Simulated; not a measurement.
# F6Br2, a composed functional: a self-consistent calculation at fixed positions

Program: an electronic-structure code (development build), plane waves with its own PAW datasets. The cell is a crystal's, with a point defect. It was generated, and needn't be a real material.

## Input

Lengths are in Å, energies in eV and positions fractional. Keys for the starting density, mixing and convergence are left out.

```yaml
crystal:
  lattice:
    - [2.722714, 3.669189, -0.029146]
    - [2.728545, -3.673431, 0.051142]
    - [-0.027413, 0.072803, -7.023592]
  atoms:
    - { symbol: F, position: [0.121083, 0.884799, 0.029371] }
    - { symbol: F, position: [0.877128, 0.105358, 0.533683] }
    - { symbol: F, position: [0.562089, 0.423897, 0.783566] }
    - { symbol: F, position: [0.448961, 0.570476, 0.292141] }
    - { symbol: Br, position: [0.247802, 0.748998, 0.689736] }
    - { symbol: F, position: [0.773836, 0.25011, 0.194233] }
    - { symbol: Br, position: [0.347546, 0.666597, 0.927817] }
    - { symbol: F, position: [0.656206, 0.345637, 0.429052] }
kpoints:
  mp_grid: { grid: [4, 4, 3], shift: [0.5, 0.5, 0.5] }
magnetization:
  spin_polarized: false
scf:
  occupations: { method: gaussian, width: 0.0785 }
  lower_state_search: "off"
hamiltonian:
  pseudopotentials: { kind: paw }
  xc: { exchange: r2scan, correlation: pbesol }
basis:
  ecutwfc: 500
```

## Result

- Free energy: -10443.8257 eV per cell, -1305.4782 eV per atom (its zero depends on the PAW datasets)
- Energy extrapolated to zero smearing: -10443.8116 eV per cell
- Valence electrons: 56
- k-points at the start of the run: 24
- Spin: not polarised

Electrons near each atom are the smooth valence density's integral over a sphere (radii in Å: F 0.96, Br 1.40). The spheres may overlap, only waves up to 11 Å⁻¹ are summed, and the values aren't ionic charges.

| Atom | Electrons |
|---|---|
| F 1 | 6.74 |
| F 2 | 6.47 |
| F 3 | 6.70 |
| F 4 | 6.48 |
| Br 5 | 6.63 |
| F 6 | 6.43 |
| Br 7 | 7.22 |
| F 8 | 6.34 |

Long-wave Fourier components of the smooth valence density, as its integral over the cell times exp(-iG·r), in electrons:

| h k l | d, Å | Re | Im |
|---|---|---|---|
| 0 0 1 | 7.022 | -1.11 | -1.15 |
| 0 1 0 | 4.380 | -7.16 | -3.17 |
| 1 0 0 | 4.373 | -7.52 | 3.89 |
| 0 1 -1 | 3.748 | 7.27 | 9.15 |
| 1 0 1 | 3.723 | 8.39 | -10.9 |
| 1 0 -1 | 3.702 | -4.85 | -10.4 |
| 0 1 1 | 3.685 | -4.25 | 10.5 |
| 1 -1 0 | 3.671 | -3.51 | -1.75 |
| 0 0 2 | 3.511 | -1.25 | 1.72 |
| 1 -1 1 | 3.282 | 2.58 | -3.55 |
| 1 -1 -1 | 3.225 | -3.92 | -8.06 |
| 0 1 -2 | 2.765 | 13.4 | 11.5 |
| 1 0 2 | 2.747 | 12.4 | -11.8 |
| 1 0 -2 | 2.729 | 12.0 | 9.77 |

This state isn't known to be the ground state.
